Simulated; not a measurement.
# SnPd2Tb, r2SCAN +U: a self-consistent calculation at fixed positions

Program: an electronic-structure code (development build), plane waves with its own PAW datasets. The cell matches entry 1523488 of the Crystallography Open Database, at 1.013 times its volume per atom.

## Input

Lengths are in Å, energies in eV and positions fractional. Keys for the starting density, mixing and convergence are left out.

```yaml
crystal:
  lattice:
    - [0.0, 3.38218986, 3.38218986]
    - [3.38218986, 0.0, 3.38218986]
    - [3.38218986, 3.38218986, 0.0]
  atoms:
    - { symbol: Sn, position: [0.0, 0.0, 0.0], spin: 0.0 }
    - { symbol: Pd, position: [0.25, 0.25, 0.25], spin: 1.0 }
    - { symbol: Pd, position: [0.75, 0.75, 0.75], spin: 1.0 }
    - { symbol: Tb, position: [0.5, 0.5, 0.5], spin: 6.0 }
kpoints:
  mp_grid: { grid: [5, 5, 5], shift: [0.0, 0.0, 0.0] }
magnetization:
  spin_polarized: true
scf:
  occupations: { method: fermi_dirac }
hamiltonian:
  pseudopotentials: { kind: paw }
  xc: r2scan
  hubbard:
    projectors: all-electron-ortho-atomic
    sites: [{ species: Tb, l: f, u: 6.33, j: 0.42 }]
basis:
  ecutwfc: 500
```

## Result

- Free energy: -29970.3187 eV per cell, -7492.5797 eV per atom (its zero depends on the PAW datasets)
- Energy extrapolated to zero smearing: -29970.2847 eV per cell
- Valence electrons: 69
- k-points at the start of the run: 63 (the crystal's symmetry wasn't imposed)
- Spin: collinear
- Total spin moment of the cell: about 6.2 μB

Electrons near each atom are the smooth valence density's integral over a sphere (radii in Å: Sn 1.40, Pd 1.40, Tb 1.40). The spheres may overlap, only waves up to 11 Å⁻¹ are summed, and the values aren't ionic charges. The spin moments are the program's own, from other spheres that don't overlap.

| Atom | Electrons | Spin moment, μB |
|---|---|---|
| Sn 1 | 12.31 | -0.01 |
| Pd 2 | 17.35 | 0.00 |
| Pd 3 | 17.35 | 0.00 |
| Tb 4 | 16.79 | 6.10 |

Eigenvalues of the Hubbard occupation matrices (spin up; spin down):

- Tb 4 4f: 1.00 1.00 1.00 1.00 1.00 1.00 1.00; 0.00 0.00 0.00 0.01 0.01 0.01 1.00

Long-wave Fourier components of the smooth valence density, as its integral over the cell times exp(-iG·r), in electrons:

| h k l | d, Å | Re | Im |
|---|---|---|---|
| 0 0 1 | 3.905 | -3.75 | 0.00 |
| 0 1 0 | 3.905 | -3.75 | 0.00 |
| 1 0 0 | 3.905 | -3.75 | 0.00 |
| 1 1 1 | 3.905 | -3.75 | 0.00 |
| 0 1 1 | 3.382 | -4.04 | 0.00 |
| 1 0 1 | 3.382 | -4.03 | 0.00 |
| 1 1 0 | 3.382 | -4.04 | 0.00 |
| 0 1 -1 | 2.392 | 34.6 | 0.00 |
| 1 0 -1 | 2.392 | 34.6 | 0.00 |
| 1 1 2 | 2.392 | 34.6 | 0.00 |
| 1 2 1 | 2.392 | 34.6 | 0.00 |
| 1 -1 0 | 2.392 | 34.6 | 0.00 |
| 2 1 1 | 2.392 | 34.6 | 0.00 |
| 0 1 2 | 2.039 | -2.44 | 0.00 |

This state isn't known to be the ground state. An open f shell has many self-consistent states, and a run often ends in a higher one.
